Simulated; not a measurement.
# Yb2N4H8Ga, r2SCAN: a self-consistent calculation at fixed positions

Program: an electronic-structure code (development build), plane waves with its own PAW datasets. The cell is a crystal's, with a point defect. It was generated, and needn't be a real material.

## Input

Lengths are in Å, energies in eV and positions fractional. Keys for the starting density, mixing and convergence are left out.

```yaml
crystal:
  lattice:
    - [-0.03335, 5.40376, -0.087829]
    - [5.304434, -0.03335, 0.008817]
    - [2.626707, 2.773211, -5.326204]
  atoms:
    - { symbol: Yb, position: [0.996798, 0.988952, 0.996129] }
    - { symbol: Yb, position: [0.747461, 0.239333, 0.494528] }
    - { symbol: "N", position: [0.253664, 0.250111, 0.49599] }
    - { symbol: "N", position: [0.988609, 0.496543, 0.012358] }
    - { symbol: "N", position: [0.513583, 0.012293, 0.991729] }
    - { symbol: "N", position: [0.757525, 0.758509, 0.48902] }
    - { symbol: H, position: [0.310888, 0.465865, 0.380256] }
    - { symbol: H, position: [0.210726, 0.566482, 0.882316] }
    - { symbol: H, position: [0.313519, 0.165104, 0.381351] }
    - { symbol: H, position: [0.904964, 0.581988, 0.868012] }
    - { symbol: H, position: [0.439403, 0.096044, 0.123028] }
    - { symbol: H, position: [0.549052, 0.694409, 0.608336] }
    - { symbol: H, position: [0.440273, 0.773513, 0.117548] }
    - { symbol: H, position: [0.85215, 0.689342, 0.614722] }
    - { symbol: Ga, position: [0.263264, 0.759406, 0.399163] }
kpoints:
  mp_grid: { grid: [4, 4, 4], shift: [0.5, 0.5, 0.5] }
magnetization:
  spin_polarized: false
scf:
  occupations: { method: fermi_dirac }
  lower_state_search: standard
hamiltonian:
  pseudopotentials: { kind: paw }
  xc: r2scan
basis:
  ecutwfc: 500
```

## Result

- Free energy: -33070.9555 eV per cell, -2204.7304 eV per atom (its zero depends on the PAW datasets)
- Energy extrapolated to zero smearing: -33070.8785 eV per cell
- Valence electrons: 89
- k-points at the start of the run: 32
- Spin: not polarised

Electrons near each atom are the smooth valence density's integral over a sphere (radii in Å: Yb 1.40, N 1.02, H 0.66, Ga 1.40). The spheres may overlap, only waves up to 11 Å⁻¹ are summed, and the values aren't ionic charges.

| Atom | Electrons |
|---|---|
| Yb 1 | 21.99 |
| Yb 2 | 21.99 |
| N 3 | 5.29 |
| N 4 | 5.07 |
| N 5 | 5.14 |
| N 6 | 5.20 |
| H 7 | 1.03 |
| H 8 | 0.88 |
| H 9 | 1.09 |
| H 10 | 0.77 |
| H 11 | 0.95 |
| H 12 | 1.00 |
| H 13 | 0.85 |
| H 14 | 0.87 |
| Ga 15 | 12.40 |

Long-wave Fourier components of the smooth valence density, as its integral over the cell times exp(-iG·r), in electrons:

| h k l | d, Å | Re | Im |
|---|---|---|---|
| 0 0 1 | 5.285 | -9.36 | -7.49 |
| 1 0 1 | 4.875 | 14.1 | -8.14 |
| 1 0 0 | 4.747 | 17.6 | 8.75 |
| 0 1 0 | 4.746 | 20.7 | -6.50 |
| 0 1 1 | 4.735 | 22.4 | 11.5 |
| 1 -1 0 | 3.808 | -10.1 | -0.03 |
| 1 1 1 | 3.761 | -8.76 | -4.62 |
| 1 -1 1 | 3.127 | 25.3 | 4.25 |
| 1 1 2 | 3.095 | 20.9 | 13.2 |
| 1 -1 -1 | 3.053 | 24.2 | -8.02 |
| 1 1 0 | 3.035 | 26.3 | 2.43 |
| 1 0 2 | 2.996 | 24.5 | 15.0 |
| 0 1 -1 | 2.939 | 11.1 | 10.5 |
| 0 1 2 | 2.931 | 11.4 | -11.8 |

This state isn't known to be the ground state.
